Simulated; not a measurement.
# Rh3BTb, a composed functional: a self-consistent calculation at fixed positions

Program: an electronic-structure code (development build), plane waves with its own PAW datasets. The cell is strained, with displaced atoms. It was generated, and needn't be a real material.

## Input

Lengths are in Å, energies in eV and positions fractional. Keys for the starting density, mixing and convergence are left out.

```yaml
crystal:
  lattice:
    - [4.105193, 0.006339, -0.094827]
    - [0.006339, 3.931432, -0.017449]
    - [-0.094827, -0.017449, 4.165531]
  atoms:
    - { symbol: Rh, position: [0.014221, 0.53473, 0.526398] }
    - { symbol: Rh, position: [0.528292, 0.991098, 0.507686] }
    - { symbol: Rh, position: [0.466251, 0.500311, 0.010648] }
    - { symbol: B, position: [0.526989, 0.498632, 0.523652] }
    - { symbol: Tb, position: [0.995499, 0.010292, 0.974436] }
kpoints:
  mp_grid: { grid: [5, 5, 4], shift: [0.0, 0.5, 0.5] }
magnetization:
  spin_polarized: false
scf:
  occupations: { method: fermi_dirac }
  lower_state_search: "off"
hamiltonian:
  pseudopotentials: { kind: paw }
  xc: { exchange: rpw86, correlation: pbe }
basis:
  ecutwfc: 420
```

## Result

- Free energy: -29503.4449 eV per cell, -5900.6890 eV per atom (its zero depends on the PAW datasets)
- Energy extrapolated to zero smearing: -29503.0849 eV per cell
- Valence electrons: 73
- k-points at the start of the run: 50
- Spin: not polarised

Electrons near each atom are the smooth valence density's integral over a sphere (radii in Å: Rh 1.40, B 1.15, Tb 1.40). The spheres may overlap, only waves up to 11 Å⁻¹ are summed, and the values aren't ionic charges.

| Atom | Electrons |
|---|---|
| Rh 1 | 16.72 |
| Rh 2 | 16.81 |
| Rh 3 | 16.63 |
| B 4 | 3.79 |
| Tb 5 | 17.20 |

Long-wave Fourier components of the smooth valence density, as its integral over the cell times exp(-iG·r), in electrons:

| h k l | d, Å | Re | Im |
|---|---|---|---|
| 0 0 1 | 4.162 | -0.91 | 4.55 |
| 1 0 0 | 4.102 | -0.43 | -0.88 |
| 0 1 0 | 3.931 | -0.61 | 2.62 |
| 1 0 -1 | 2.991 | 2.52 | -6.74 |
| 0 1 -1 | 2.870 | 1.95 | -4.59 |
| 1 0 1 | 2.857 | 2.05 | 0.48 |
| 0 1 1 | 2.846 | 1.37 | -2.33 |
| 1 1 0 | 2.842 | 2.46 | 5.86 |
| 1 -1 0 | 2.834 | 2.21 | 4.02 |
| 1 1 -1 | 2.390 | 33.4 | -1.32 |
| 1 -1 -1 | 2.371 | 32.9 | 2.62 |
| 1 -1 1 | 2.315 | 32.1 | 1.17 |
| 1 1 1 | 2.307 | 31.5 | -2.53 |
| 0 0 2 | 2.081 | 29.0 | -1.59 |

A later search on this cell and these settings reached a state 4.4 meV per atom lower, so the state above isn't the ground state.
